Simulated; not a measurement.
# Cl2Ru, HSE06: a self-consistent calculation at fixed positions

Program: an electronic-structure code (development build), plane waves with its own PAW datasets. The cell is a known structure type with other elements put in, at an estimated volume. It was generated, and needn't be a real material.

## Input

Lengths are in Å, energies in eV and positions fractional. Keys for the starting density, mixing and convergence are left out.

```yaml
crystal:
  lattice:
    - [1.78511479, 3.09190909, 0.0]
    - [-1.78511479, 3.09190909, 0.0]
    - [0.0, -2.06126938, 5.82293144]
  atoms:
    - { symbol: Cl, position: [0.273, 0.273, 0.819] }
    - { symbol: Cl, position: [0.727, 0.727, 0.181] }
    - { symbol: Ru, position: [0.0, 0.0, 0.0], spin: 2.0 }
kpoints:
  mp_grid: { grid: [4, 4, 2], shift: [0, 0, 0] }
magnetization:
  spin_polarized: true
scf:
  occupations: { method: fermi_dirac, width: 0.0219 }
hamiltonian:
  pseudopotentials: { kind: paw }
  xc: hse06
basis:
  ecutwfc: 420
```

## Result

The hybrid ran on the mesh above. Its free energy and density were then corrected to a 6×6×3 mesh, by adding the change that a PBE run showed between the two meshes.

- Free energy: -8042.0519 eV per cell, -2680.6840 eV per atom (its zero depends on the PAW datasets)
- Valence electrons: 30
- k-points at the start of the run: 14
- Spin: collinear, with every site's spin moment under 0.01 μB

Electrons near each atom are the smooth valence density's integral over a sphere (radii in Å: Cl 1.28, Ru 1.40). The spheres may overlap, only waves up to 11 Å⁻¹ are summed, and the values aren't ionic charges.

| Atom | Electrons |
|---|---|
| Cl 1 | 6.49 |
| Cl 2 | 6.49 |
| Ru 3 | 15.57 |

Long-wave Fourier components of the smooth valence density, as its integral over the cell times exp(-iG·r), in electrons:

| h k l | d, Å | Re | Im |
|---|---|---|---|
| 0 0 1 | 5.823 | 18.6 | 0.00 |
| 0 1 0 | 3.045 | 8.84 | 0.00 |
| 1 0 0 | 3.045 | 8.84 | 0.00 |
| 1 1 -1 | 3.045 | 8.84 | 0.00 |
| 1 1 0 | 2.915 | 3.03 | 0.00 |
| 0 1 -1 | 2.915 | 3.03 | 0.00 |
| 1 0 -1 | 2.915 | 3.03 | 0.00 |
| 0 0 2 | 2.912 | 5.17 | 0.00 |
| 0 1 1 | 2.523 | 12.4 | 0.00 |
| 1 0 1 | 2.523 | 12.4 | 0.00 |
| 1 1 -2 | 2.523 | 12.4 | 0.00 |
| 0 1 -2 | 2.315 | 4.40 | 0.00 |
| 1 0 -2 | 2.315 | 4.40 | 0.00 |
| 1 1 1 | 2.315 | 4.40 | 0.00 |

This state isn't known to be the ground state.
